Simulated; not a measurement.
# Na16Hg4P8, PBE: a self-consistent calculation at fixed positions

Program: an electronic-structure code (development build), plane waves with its own PAW datasets. The cell is a slab in vacuum. It was generated, and needn't be a real material.

## Input

Lengths are in Å, energies in eV and positions fractional. Keys for the starting density, mixing and convergence are left out.

```yaml
crystal:
  lattice:
    - [8.752947, 0.0, 0.0]
    - [-0.189892, 5.044822, 0.0]
    - [0.0, 0.0, 24.662456]
  atoms:
    - { symbol: Na, position: [0.506562, 0.221595, 0.137117] }
    - { symbol: Na, position: [0.627253, 0.657415, 0.320106] }
    - { symbol: Na, position: [0.778756, 0.155848, 0.48041] }
    - { symbol: Na, position: [0.906383, 0.606643, 0.633574] }
    - { symbol: Na, position: [0.624377, 0.266898, 0.005964] }
    - { symbol: Na, position: [0.768641, 0.693935, 0.180831] }
    - { symbol: Na, position: [0.934658, 0.187271, 0.341461] }
    - { symbol: Na, position: [0.087414, 0.655445, 0.506486] }
    - { symbol: Hg, position: [0.077083, 0.231421, 0.081894] }
    - { symbol: Hg, position: [0.196849, 0.679961, 0.24657] }
    - { symbol: Hg, position: [0.379346, 0.136207, 0.421928] }
    - { symbol: Hg, position: [0.465889, 0.613577, 0.575117] }
    - { symbol: P, position: [0.830891, 0.241917, 0.11716] }
    - { symbol: P, position: [0.930567, 0.685051, 0.282478] }
    - { symbol: P, position: [0.089928, 0.098685, 0.436417] }
    - { symbol: P, position: [0.20965, 0.650751, 0.612823] }
    - { symbol: P, position: [0.313292, 0.269673, 0.05466] }
    - { symbol: P, position: [0.473271, 0.696336, 0.208065] }
    - { symbol: P, position: [0.616709, 0.148958, 0.38088] }
    - { symbol: P, position: [0.754284, 0.609404, 0.54201] }
    - { symbol: Na, position: [0.828113, 0.752108, 0.051262] }
    - { symbol: Na, position: [0.987476, 0.161463, 0.205119] }
    - { symbol: Na, position: [0.093791, 0.679728, 0.376808] }
    - { symbol: Na, position: [0.258839, 0.119776, 0.543444] }
    - { symbol: Na, position: [0.295739, 0.711743, 0.115242] }
    - { symbol: Na, position: [0.429911, 0.2068, 0.280406] }
    - { symbol: Na, position: [0.540977, 0.609909, 0.434311] }
    - { symbol: Na, position: [0.733598, 0.131012, 0.607139] }
kpoints:
  mp_grid: { grid: [2, 4, 1], shift: [0.5, 0.5, 0.0] }
magnetization:
  spin_polarized: false
scf:
  occupations: { method: fermi_dirac, width: 0.0304 }
  lower_state_search: "off"
hamiltonian:
  pseudopotentials: { kind: paw }
  xc: pbe
basis:
  ecutwfc: 420
```

## Result

- Free energy: -85085.9933 eV per cell, -3038.7855 eV per atom (its zero depends on the PAW datasets)
- Energy extrapolated to zero smearing: -85085.9900 eV per cell
- Valence electrons: 264
- k-points at the start of the run: 4
- Spin: not polarised

Electrons near each atom are the smooth valence density's integral over a sphere (radii in Å: Na 1.40, Hg 1.40, P 1.39). The spheres may overlap, only waves up to 11 Å⁻¹ are summed, and the values aren't ionic charges.

| Atom | Electrons |
|---|---|
| Na 1 | 8.33 |
| Na 2 | 8.30 |
| Na 3 | 8.30 |
| Na 4 | 8.33 |
| Na 5 | 8.17 |
| Na 6 | 8.33 |
| Na 7 | 8.33 |
| Na 8 | 8.31 |
| Hg 9 | 18.93 |
| Hg 10 | 18.61 |
| Hg 11 | 18.74 |
| Hg 12 | 18.60 |
| P 13 | 4.52 |
| P 14 | 4.39 |
| P 15 | 4.39 |
| P 16 | 4.31 |
| P 17 | 4.67 |
| P 18 | 4.32 |
| P 19 | 4.55 |
| P 20 | 4.31 |
| Na 21 | 8.22 |
| Na 22 | 8.31 |
| Na 23 | 8.38 |
| Na 24 | 8.28 |
| Na 25 | 8.34 |
| Na 26 | 8.23 |
| Na 27 | 8.33 |
| Na 28 | 8.24 |

Long-wave Fourier components of the smooth valence density, as its integral over the cell times exp(-iG·r), in electrons:

| h k l | d, Å | Re | Im |
|---|---|---|---|
| 0 0 1 | 24.663 | -53.8 | -98.2 |
| 0 0 2 | 12.331 | 34.0 | -46.2 |
| 1 0 0 | 8.747 | -3.36 | -15.6 |
| 1 0 1 | 8.244 | 4.02 | -0.65 |
| 1 0 -1 | 8.244 | 39.3 | 15.0 |
| 0 0 3 | 8.221 | -6.79 | -2.56 |
| 1 0 2 | 7.134 | -11.0 | -7.85 |
| 1 0 -2 | 7.134 | -16.3 | 14.8 |
| 0 0 4 | 6.166 | -16.8 | -30.1 |
| 1 0 3 | 5.990 | 1.25 | 7.58 |
| 1 0 -3 | 5.990 | 7.05 | 22.9 |
| 0 1 0 | 5.045 | -13.0 | -5.21 |
| 1 0 4 | 5.039 | 1.31 | -14.9 |
| 1 0 -4 | 5.039 | 6.90 | 0.71 |

This state isn't known to be the ground state.
